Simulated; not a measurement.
# Mn12Er, PBE: a self-consistent calculation at fixed positions

Program: an electronic-structure code (development build), plane waves with its own PAW datasets. The cell is strained, with displaced atoms. It was generated, and needn't be a real material.

## Input

Lengths are in Å, energies in eV and positions fractional. Keys for the starting density, mixing and convergence are left out.

```yaml
crystal:
  lattice:
    - [-0.075812, -0.127499, 4.886541]
    - [4.186405, -4.464575, 2.489833]
    - [4.220948, 4.423307, -2.626421]
  atoms:
    - { symbol: Mn, position: [0.031747, 0.35722, 0.364377] }
    - { symbol: Mn, position: [0.355437, 0.647197, 0.355536] }
    - { symbol: Mn, position: [0.017274, 0.62907, 0.635641] }
    - { symbol: Mn, position: [0.638339, 0.365391, 0.647185] }
    - { symbol: Mn, position: [0.505221, 0.999288, 0.507805] }
    - { symbol: Mn, position: [0.492714, 0.491013, 0.000459] }
    - { symbol: Mn, position: [0.99913, 0.009308, 0.513074] }
    - { symbol: Mn, position: [0.998864, 0.497889, 0.992577] }
    - { symbol: Mn, position: [0.499151, 0.773011, 0.77525] }
    - { symbol: Mn, position: [0.281319, 0.213858, 0.784222] }
    - { symbol: Mn, position: [0.516295, 0.214955, 0.22398] }
    - { symbol: Mn, position: [0.730252, 0.773601, 0.226436] }
    - { symbol: Er, position: [0.006003, 0.004323, 0.999525] }
kpoints:
  mp_grid: { grid: [4, 3, 3], shift: [0.0, 0.5, 0.0] }
magnetization:
  spin_polarized: false
scf:
  occupations: { method: fermi_dirac }
  lower_state_search: "off"
hamiltonian:
  pseudopotentials: { kind: paw }
  xc: pbe
basis:
  ecutwfc: 420
```

## Result

- Free energy: -58869.3129 eV per cell, -4528.4087 eV per atom (its zero depends on the PAW datasets)
- Energy extrapolated to zero smearing: -58868.6873 eV per cell
- Valence electrons: 202
- k-points at the start of the run: 19
- Spin: not polarised

Electrons near each atom are the smooth valence density's integral over a sphere (radii in Å: Mn 1.40, Er 1.40). The spheres may overlap, only waves up to 11 Å⁻¹ are summed, and the values aren't ionic charges.

| Atom | Electrons |
|---|---|
| Mn 1 | 14.60 |
| Mn 2 | 14.56 |
| Mn 3 | 14.62 |
| Mn 4 | 14.63 |
| Mn 5 | 14.85 |
| Mn 6 | 14.90 |
| Mn 7 | 14.96 |
| Mn 8 | 14.92 |
| Mn 9 | 14.71 |
| Mn 10 | 14.85 |
| Mn 11 | 14.68 |
| Mn 12 | 14.70 |
| Er 13 | 20.03 |

Long-wave Fourier components of the smooth valence density, as its integral over the cell times exp(-iG·r), in electrons:

| h k l | d, Å | Re | Im |
|---|---|---|---|
| 0 1 0 | 6.095 | -5.51 | -1.92 |
| 0 0 1 | 6.029 | -5.59 | 2.42 |
| 0 1 -1 | 4.375 | -11.3 | -1.38 |
| 1 1 -1 | 4.360 | -3.02 | -2.11 |
| 1 0 -1 | 4.280 | -2.97 | 0.71 |
| 0 1 1 | 4.202 | -8.94 | -1.66 |
| 1 0 0 | 4.170 | -2.29 | -3.40 |
| 1 1 0 | 4.162 | -2.74 | 0.92 |
| 1 1 -2 | 3.124 | 11.7 | 4.26 |
| 1 2 -1 | 3.094 | 11.9 | -0.03 |
| 1 0 -2 | 3.062 | 13.9 | -2.07 |
| 0 2 0 | 3.047 | 10.5 | -3.42 |
| 0 0 2 | 3.014 | 8.67 | -0.41 |
| 1 -1 -1 | 3.009 | 13.1 | -2.88 |

This state isn't known to be the ground state.
